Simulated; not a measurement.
# Pt4Si4Gd2, PBE: a self-consistent calculation at fixed positions

Program: an electronic-structure code (development build), plane waves with its own PAW datasets. The cell is a crystal's, with a point defect. It was generated, and needn't be a real material.

## Input

Lengths are in Å, energies in eV and positions fractional. Keys for the starting density, mixing and convergence are left out.

```yaml
crystal:
  lattice:
    - [4.283689, 0.069465, 0.00029]
    - [0.069465, 4.376071, 0.045167]
    - [0.000681, 0.105958, 9.880301]
  atoms:
    - { symbol: Pt, position: [0.968725, 0.983128, 0.007901] }
    - { symbol: Pt, position: [0.527124, 0.484493, 0.996225] }
    - { symbol: Si, position: [0.006857, 0.977226, 0.497328] }
    - { symbol: Pt, position: [0.474918, 0.516299, 0.480352] }
    - { symbol: Si, position: [0.99027, 0.50452, 0.382729] }
    - { symbol: Pt, position: [0.475319, 0.984371, 0.616087] }
    - { symbol: Si, position: [0.966688, 0.493023, 0.145437] }
    - { symbol: Si, position: [0.474821, 0.991273, 0.866194] }
    - { symbol: Gd, position: [0.013345, 0.502572, 0.739104] }
    - { symbol: Gd, position: [0.479627, 0.013813, 0.257104] }
kpoints:
  mp_grid: { grid: [4, 4, 2], shift: [0.5, 0.0, 0.5] }
magnetization:
  spin_polarized: false
scf:
  occupations: { method: fermi_dirac }
  lower_state_search: "off"
hamiltonian:
  pseudopotentials: { kind: paw }
  xc: pbe
basis:
  ecutwfc: 420
```

## Result

- Free energy: -71293.8943 eV per cell, -7129.3894 eV per atom (its zero depends on the PAW datasets)
- Energy extrapolated to zero smearing: -71292.9895 eV per cell
- Valence electrons: 124
- k-points at the start of the run: 16
- Spin: not polarised

Electrons near each atom are the smooth valence density's integral over a sphere (radii in Å: Pt 1.40, Si 1.40, Gd 1.40). The spheres may overlap, only waves up to 11 Å⁻¹ are summed, and the values aren't ionic charges.

| Atom | Electrons |
|---|---|
| Pt 1 | 17.01 |
| Pt 2 | 17.04 |
| Si 3 | 3.63 |
| Pt 4 | 17.33 |
| Si 5 | 3.90 |
| Pt 6 | 17.30 |
| Si 7 | 3.56 |
| Si 8 | 3.52 |
| Gd 9 | 15.77 |
| Gd 10 | 15.82 |

Long-wave Fourier components of the smooth valence density, as its integral over the cell times exp(-iG·r), in electrons:

| h k l | d, Å | Re | Im |
|---|---|---|---|
| 0 0 1 | 9.879 | 0.90 | 6.21 |
| 0 0 2 | 4.939 | 18.9 | -9.86 |
| 0 1 0 | 4.374 | -0.09 | 2.38 |
| 1 0 0 | 4.282 | -23.2 | -1.96 |
| 0 1 1 | 4.031 | 1.17 | -14.3 |
| 0 1 -1 | 3.968 | 5.24 | 9.31 |
| 1 0 -1 | 3.929 | 17.8 | -4.38 |
| 1 0 1 | 3.928 | 20.3 | 21.7 |
| 0 1 2 | 3.309 | -7.80 | -10.0 |
| 0 0 3 | 3.293 | 20.2 | 3.61 |
| 0 1 -2 | 3.241 | -9.61 | 14.6 |
| 1 0 -2 | 3.236 | -10.4 | 1.27 |
| 1 0 2 | 3.235 | -12.1 | 7.77 |
| 1 1 0 | 3.110 | -1.59 | 0.51 |

This state isn't known to be the ground state.
